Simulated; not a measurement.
# Th4H8, r2SCAN: a self-consistent calculation at fixed positions

Program: an electronic-structure code (development build), plane waves with its own PAW datasets. The cell is strained, with displaced atoms. It was generated, and needn't be a real material.

## Input

Lengths are in Å, energies in eV and positions fractional. Keys for the starting density, mixing and convergence are left out.

```yaml
crystal:
  lattice:
    - [-6.125574, 2.028987, 2.475072]
    - [4.153352, -0.015882, 5.133372]
    - [0.018144, 4.14643, -0.027735]
  atoms:
    - { symbol: Th, position: [0.990995, 0.000678, 0.005955] }
    - { symbol: Th, position: [0.010428, 0.49367, 0.504447] }
    - { symbol: Th, position: [0.503552, 0.760898, 0.758043] }
    - { symbol: Th, position: [0.502037, 0.244799, 0.230173] }
    - { symbol: H, position: [0.114672, 0.18757, 0.413735] }
    - { symbol: H, position: [0.130478, 0.691105, 0.946498] }
    - { symbol: H, position: [0.62584, 0.939238, 0.174473] }
    - { symbol: H, position: [0.610962, 0.43226, 0.708665] }
    - { symbol: H, position: [0.39542, 0.568554, 0.311425] }
    - { symbol: H, position: [0.346555, 0.059397, 0.793505] }
    - { symbol: H, position: [0.882944, 0.307563, 0.044769] }
    - { symbol: H, position: [0.881889, 0.82655, 0.578595] }
kpoints:
  mp_grid: { grid: [3, 3, 5], shift: [0.5, 0.5, 0.0] }
magnetization:
  spin_polarized: false
scf:
  occupations: { method: gaussian, width: 0.0261 }
  lower_state_search: "off"
hamiltonian:
  pseudopotentials: { kind: paw }
  xc: r2scan
basis:
  ecutwfc: 500
```

## Result

- Free energy: -53112.0009 eV per cell, -4426.0001 eV per atom (its zero depends on the PAW datasets)
- Energy extrapolated to zero smearing: -53111.9997 eV per cell
- Valence electrons: 56
- k-points at the start of the run: 23
- Spin: not polarised

Electrons near each atom are the smooth valence density's integral over a sphere (radii in Å: Th 1.40, H 0.66). The spheres may overlap, only waves up to 11 Å⁻¹ are summed, and the values aren't ionic charges.

| Atom | Electrons |
|---|---|
| Th 1 | 8.49 |
| Th 2 | 8.44 |
| Th 3 | 8.47 |
| Th 4 | 8.45 |
| H 5 | 0.70 |
| H 6 | 0.68 |
| H 7 | 0.71 |
| H 8 | 0.68 |
| H 9 | 0.68 |
| H 10 | 0.69 |
| H 11 | 0.70 |
| H 12 | 0.69 |

Long-wave Fourier components of the smooth valence density, as its integral over the cell times exp(-iG·r), in electrons:

| h k l | d, Å | Re | Im |
|---|---|---|---|
| 1 0 0 | 6.334 | 0.05 | 0.12 |
| 0 1 0 | 6.318 | 1.10 | -0.43 |
| 1 -1 0 | 5.311 | -0.42 | 1.47 |
| 0 0 1 | 3.958 | 1.30 | 0.10 |
| 1 1 0 | 3.937 | -0.29 | 0.30 |
| 1 0 1 | 3.923 | -0.98 | 0.76 |
| 1 -1 1 | 3.490 | 0.17 | -0.83 |
| 0 1 1 | 3.486 | -0.03 | -0.29 |
| 0 1 -1 | 3.237 | 16.9 | -0.05 |
| 2 -1 0 | 3.233 | -0.07 | 1.35 |
| 1 -2 0 | 3.226 | 16.9 | -0.16 |
| 1 1 1 | 3.194 | 16.4 | -0.11 |
| 2 0 0 | 3.167 | 16.5 | -0.43 |
| 0 2 0 | 3.159 | 0.04 | 0.68 |

This state isn't known to be the ground state.
